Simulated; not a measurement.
# Pb4Hf4O12, r2SCAN: a self-consistent calculation at fixed positions

Program: an electronic-structure code (development build), plane waves with its own PAW datasets. The cell is disordered. It was generated, and needn't be a real material.

## Input

Lengths are in Å, energies in eV and positions fractional. Keys for the starting density, mixing and convergence are left out.

```yaml
crystal:
  lattice:
    - [6.29275, -1.050372, 1.224588]
    - [-1.250495, 6.386639, -0.294857]
    - [0.639386, -0.213299, 7.203222]
  atoms:
    - { symbol: Pb, position: [0.976808, 0.221326, 0.12613] }
    - { symbol: Pb, position: [0.142405, 0.266068, 0.437865] }
    - { symbol: Pb, position: [0.019343, 0.757562, 0.515885] }
    - { symbol: Pb, position: [0.483958, 0.077976, 0.283183] }
    - { symbol: Hf, position: [0.203509, 0.08865, 0.761748] }
    - { symbol: Hf, position: [0.627023, 0.701593, 0.359795] }
    - { symbol: Hf, position: [0.124889, 0.787502, 0.093811] }
    - { symbol: Hf, position: [0.711038, 0.322224, 0.681213] }
    - { symbol: O, position: [0.266185, 0.62499, 0.291725] }
    - { symbol: O, position: [0.481601, 0.653384, 0.910158] }
    - { symbol: O, position: [0.506782, 0.924718, 0.869419] }
    - { symbol: O, position: [0.839219, 0.585428, 0.923213] }
    - { symbol: O, position: [0.397902, 0.407155, 0.039115] }
    - { symbol: O, position: [0.704885, 0.12134, 0.969331] }
    - { symbol: O, position: [0.508275, 0.930378, 0.627978] }
    - { symbol: O, position: [0.997588, 0.346701, 0.839393] }
    - { symbol: O, position: [0.453859, 0.532425, 0.685439] }
    - { symbol: O, position: [0.433444, 0.148341, 0.996749] }
    - { symbol: O, position: [0.933708, 0.449036, 0.358812] }
    - { symbol: O, position: [0.778769, 0.778979, 0.810709] }
kpoints:
  mp_grid: { grid: [3, 3, 3], shift: [0.5, 0.0, 0.5] }
magnetization:
  spin_polarized: false
scf:
  occupations: { method: fermi_dirac }
  lower_state_search: "off"
hamiltonian:
  pseudopotentials: { kind: paw }
  xc: r2scan
basis:
  ecutwfc: 500
```

## Result

- Free energy: -117401.4169 eV per cell, -5870.0708 eV per atom (its zero depends on the PAW datasets)
- Energy extrapolated to zero smearing: -117401.2350 eV per cell
- Valence electrons: 232
- k-points at the start of the run: 14
- Spin: not polarised

Electrons near each atom are the smooth valence density's integral over a sphere (radii in Å: Pb 1.40, Hf 1.40, O 0.95). The spheres may overlap, only waves up to 11 Å⁻¹ are summed, and the values aren't ionic charges.

| Atom | Electrons |
|---|---|
| Pb 1 | 12.30 |
| Pb 2 | 12.26 |
| Pb 3 | 12.40 |
| Pb 4 | 12.25 |
| Hf 5 | 23.90 |
| Hf 6 | 23.62 |
| Hf 7 | 23.77 |
| Hf 8 | 23.65 |
| O 9 | 5.65 |
| O 10 | 5.39 |
| O 11 | 5.51 |
| O 12 | 5.44 |
| O 13 | 5.46 |
| O 14 | 5.61 |
| O 15 | 5.54 |
| O 16 | 5.57 |
| O 17 | 5.45 |
| O 18 | 5.60 |
| O 19 | 5.72 |
| O 20 | 5.44 |

Long-wave Fourier components of the smooth valence density, as its integral over the cell times exp(-iG·r), in electrons:

| h k l | d, Å | Re | Im |
|---|---|---|---|
| 0 0 1 | 6.949 | 3.34 | 8.82 |
| 0 1 0 | 6.095 | 7.65 | -0.26 |
| 1 0 0 | 5.862 | 1.19 | -4.59 |
| 1 -1 0 | 5.210 | -3.05 | -23.2 |
| 1 0 1 | 5.210 | -0.73 | -22.1 |
| 1 -1 1 | 4.716 | 9.93 | -2.61 |
| 0 1 1 | 4.601 | 46.4 | 7.05 |
| 0 1 -1 | 4.564 | -18.1 | -8.60 |
| 1 0 -1 | 3.992 | 15.7 | -10.9 |
| 1 -1 -1 | 3.776 | -32.5 | -10.6 |
| 1 1 0 | 3.647 | -2.64 | -31.0 |
| 1 1 1 | 3.480 | 31.9 | 22.9 |
| 0 0 2 | 3.475 | -17.2 | 7.73 |
| 1 0 2 | 3.410 | 3.15 | -22.2 |

This state isn't known to be the ground state.
